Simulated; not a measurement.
# Bi3, a composed functional: a self-consistent calculation at fixed positions

Program: an electronic-structure code (development build), plane waves with its own PAW datasets. The cell is a crystal's, with a point defect. It was generated, and needn't be a real material.

## Input

Lengths are in Å, energies in eV and positions fractional. Keys for the starting density, mixing and convergence are left out.

```yaml
crystal:
  lattice:
    - [4.611669, 2.720365, -3.969569]
    - [-2.323224, 4.061309, -0.03278]
    - [2.28029, 1.296077, 3.897606]
  atoms:
    - { symbol: Bi, position: [0.28756, 0.554058, 0.96965] }
    - { symbol: Bi, position: [0.753639, 0.003918, 0.547252] }
    - { symbol: Bi, position: [0.789619, 0.447122, 0.131736] }
kpoints:
  mp_grid: { grid: [3, 4, 4], shift: [0.5, 0.5, 0.5] }
magnetization:
  spin_polarized: false
scf:
  occupations: { method: fermi_dirac }
  lower_state_search: "off"
hamiltonian:
  pseudopotentials: { kind: paw }
  xc: { exchange: { rpbe: 0.43, pbe: 0.57 }, correlation: lda }
basis:
  ecutwfc: 420
```

## Result

- Free energy: -37503.4076 eV per cell, -12501.1359 eV per atom (its zero depends on the PAW datasets)
- Energy extrapolated to zero smearing: -37503.3330 eV per cell
- Valence electrons: 45
- k-points at the start of the run: 24
- Spin: not polarised

Electrons near each atom are the smooth valence density's integral over a sphere (radii in Å: Bi 1.40). The spheres may overlap, only waves up to 11 Å⁻¹ are summed, and the values aren't ionic charges.

| Atom | Electrons |
|---|---|
| Bi 1 | 12.65 |
| Bi 2 | 12.79 |
| Bi 3 | 12.82 |

Long-wave Fourier components of the smooth valence density, as its integral over the cell times exp(-iG·r), in electrons:

| h k l | d, Å | Re | Im |
|---|---|---|---|
| 1 0 0 | 6.658 | 0.44 | 12.8 |
| 0 0 1 | 4.693 | 7.79 | -2.86 |
| 0 1 0 | 4.678 | -9.85 | -0.22 |
| 1 0 -1 | 3.921 | -6.90 | -10.3 |
| 1 1 0 | 3.854 | 6.64 | 8.24 |
| 1 -1 0 | 3.802 | -6.40 | 11.3 |
| 1 0 1 | 3.756 | 5.07 | -14.2 |
| 2 0 0 | 3.329 | -24.2 | 8.55 |
| 0 1 -1 | 3.324 | -19.4 | -6.01 |
| 0 1 1 | 3.302 | -24.4 | 8.16 |
| 1 1 -1 | 3.026 | 13.7 | -6.88 |
| 1 -1 -1 | 2.984 | 4.91 | -7.32 |
| 1 1 1 | 2.933 | -4.93 | -5.81 |
| 1 -1 1 | 2.925 | -12.0 | -1.28 |

This state isn't known to be the ground state.
